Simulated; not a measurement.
# F5CaPb, PBE: a self-consistent calculation at fixed positions

Program: an electronic-structure code (development build), plane waves with its own PAW datasets. The cell is a crystal's, with a point defect. It was generated, and needn't be a real material.

## Input

Lengths are in Å, energies in eV and positions fractional. Keys for the starting density, mixing and convergence are left out.

```yaml
crystal:
  lattice:
    - [-0.088506, 4.226584, 4.246037]
    - [4.221047, 0.010677, 4.146854]
    - [4.324807, 4.231161, -0.093083]
  atoms:
    - { symbol: F, position: [0.712324, 0.236597, 0.294039] }
    - { symbol: F, position: [0.273229, 0.72024, 0.262796] }
    - { symbol: F, position: [0.257324, 0.744838, 0.810972] }
    - { symbol: F, position: [0.735583, 0.307179, 0.74003] }
    - { symbol: F, position: [0.757729, 0.719512, 0.285298] }
    - { symbol: Ca, position: [0.489921, 0.521516, 0.484297] }
    - { symbol: Pb, position: [0.968118, 0.998503, 0.986103] }
kpoints:
  mp_grid: { grid: [4, 4, 4], shift: [0.5, 0.0, 0.5] }
magnetization:
  spin_polarized: false
scf:
  occupations: { method: fermi_dirac }
  lower_state_search: "off"
hamiltonian:
  pseudopotentials: { kind: paw }
  xc: pbe
basis:
  ecutwfc: 420
```

## Result

- Free energy: -17767.9054 eV per cell, -2538.2722 eV per atom (its zero depends on the PAW datasets)
- Energy extrapolated to zero smearing: -17767.8488 eV per cell
- Valence electrons: 59
- k-points at the start of the run: 32
- Spin: not polarised

Electrons near each atom are the smooth valence density's integral over a sphere (radii in Å: F 0.96, Ca 1.40, Pb 1.40). The spheres may overlap, only waves up to 11 Å⁻¹ are summed, and the values aren't ionic charges.

| Atom | Electrons |
|---|---|
| F 1 | 6.68 |
| F 2 | 6.74 |
| F 3 | 6.75 |
| F 4 | 6.72 |
| F 5 | 6.74 |
| Ca 6 | 9.27 |
| Pb 7 | 12.16 |

Long-wave Fourier components of the smooth valence density, as its integral over the cell times exp(-iG·r), in electrons:

| h k l | d, Å | Re | Im |
|---|---|---|---|
| 0 0 1 | 4.995 | 1.11 | -6.65 |
| 1 0 0 | 4.989 | -0.41 | 8.09 |
| 1 1 1 | 4.854 | 6.83 | 8.58 |
| 0 1 0 | 4.838 | -1.54 | 7.82 |
| 0 1 1 | 4.314 | 23.2 | 2.68 |
| 1 1 0 | 4.240 | 35.1 | 1.00 |
| 1 0 1 | 4.223 | 21.8 | -0.26 |
| 1 0 -1 | 3.094 | 8.98 | -5.17 |
| 1 1 2 | 3.023 | -2.41 | 8.54 |
| 1 -1 0 | 3.013 | -2.96 | 0.27 |
| 2 1 1 | 2.995 | 6.14 | 5.56 |
| 0 1 -1 | 2.990 | 7.70 | 0.76 |
| 1 2 1 | 2.958 | 6.74 | 0.03 |
| 0 1 2 | 2.627 | 0.24 | -3.43 |

This state isn't known to be the ground state.
